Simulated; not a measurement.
# O3Sn2K2, r2SCAN: a self-consistent calculation at fixed positions

Program: an electronic-structure code (development build), plane waves with its own PAW datasets. The cell is strained, with displaced atoms. It was generated, and needn't be a real material.

## Input

Lengths are in Å, energies in eV and positions fractional. Keys for the starting density, mixing and convergence are left out.

```yaml
crystal:
  lattice:
    - [3.169283, 1.715405, 4.960979]
    - [-2.983665, 1.75419, 4.830287]
    - [0.126398, -3.420742, 4.877912]
  atoms:
    - { symbol: O, position: [0.98958, 0.025369, 0.486789] }
    - { symbol: O, position: [0.487981, 0.998438, 0.001658] }
    - { symbol: O, position: [0.009389, 0.498172, 0.015837] }
    - { symbol: Sn, position: [0.246519, 0.251273, 0.229542] }
    - { symbol: Sn, position: [0.747385, 0.753313, 0.761809] }
    - { symbol: K, position: [0.008019, 0.993816, 0.004876] }
    - { symbol: K, position: [0.500622, 0.501873, 0.496577] }
kpoints:
  mp_grid: { grid: [4, 4, 4], shift: [0.0, 0.0, 0.0] }
magnetization:
  spin_polarized: false
scf:
  occupations: { method: cold, width: 0.012 }
  lower_state_search: "off"
hamiltonian:
  pseudopotentials: { kind: paw }
  xc: r2scan
basis:
  ecutwfc: 500
```

## Result

- Free energy: -16870.8450 eV per cell, -2410.1207 eV per atom (its zero depends on the PAW datasets)
- Energy extrapolated to zero smearing: -16870.8450 eV per cell
- Valence electrons: 64
- k-points at the start of the run: 36
- Spin: not polarised

Electrons near each atom are the smooth valence density's integral over a sphere (radii in Å: O 0.95, Sn 1.40, K 1.40). The spheres may overlap, only waves up to 11 Å⁻¹ are summed, and the values aren't ionic charges.

| Atom | Electrons |
|---|---|
| O 1 | 5.67 |
| O 2 | 5.72 |
| O 3 | 5.68 |
| Sn 4 | 12.55 |
| Sn 5 | 12.22 |
| K 6 | 7.83 |
| K 7 | 7.83 |

Long-wave Fourier components of the smooth valence density, as its integral over the cell times exp(-iG·r), in electrons:

| h k l | d, Å | Re | Im |
|---|---|---|---|
| 1 0 0 | 5.007 | 5.63 | -0.73 |
| 0 1 0 | 4.941 | 5.55 | -0.59 |
| 1 1 1 | 4.886 | -18.9 | 0.08 |
| 0 0 1 | 4.852 | 7.67 | -1.41 |
| 1 0 1 | 4.370 | -13.0 | -3.34 |
| 1 1 0 | 4.231 | -12.9 | -0.94 |
| 0 1 1 | 4.190 | -12.7 | 0.74 |
| 1 -1 0 | 3.074 | 22.2 | 1.13 |
| 2 1 1 | 3.063 | 21.9 | 1.73 |
| 0 1 -1 | 3.017 | 22.0 | 0.23 |
| 1 0 -1 | 2.983 | 21.7 | -0.53 |
| 1 1 2 | 2.977 | 21.2 | 1.82 |
| 1 2 1 | 2.971 | 21.3 | -0.02 |
| 2 0 1 | 2.654 | 2.93 | -1.98 |

This state isn't known to be the ground state.
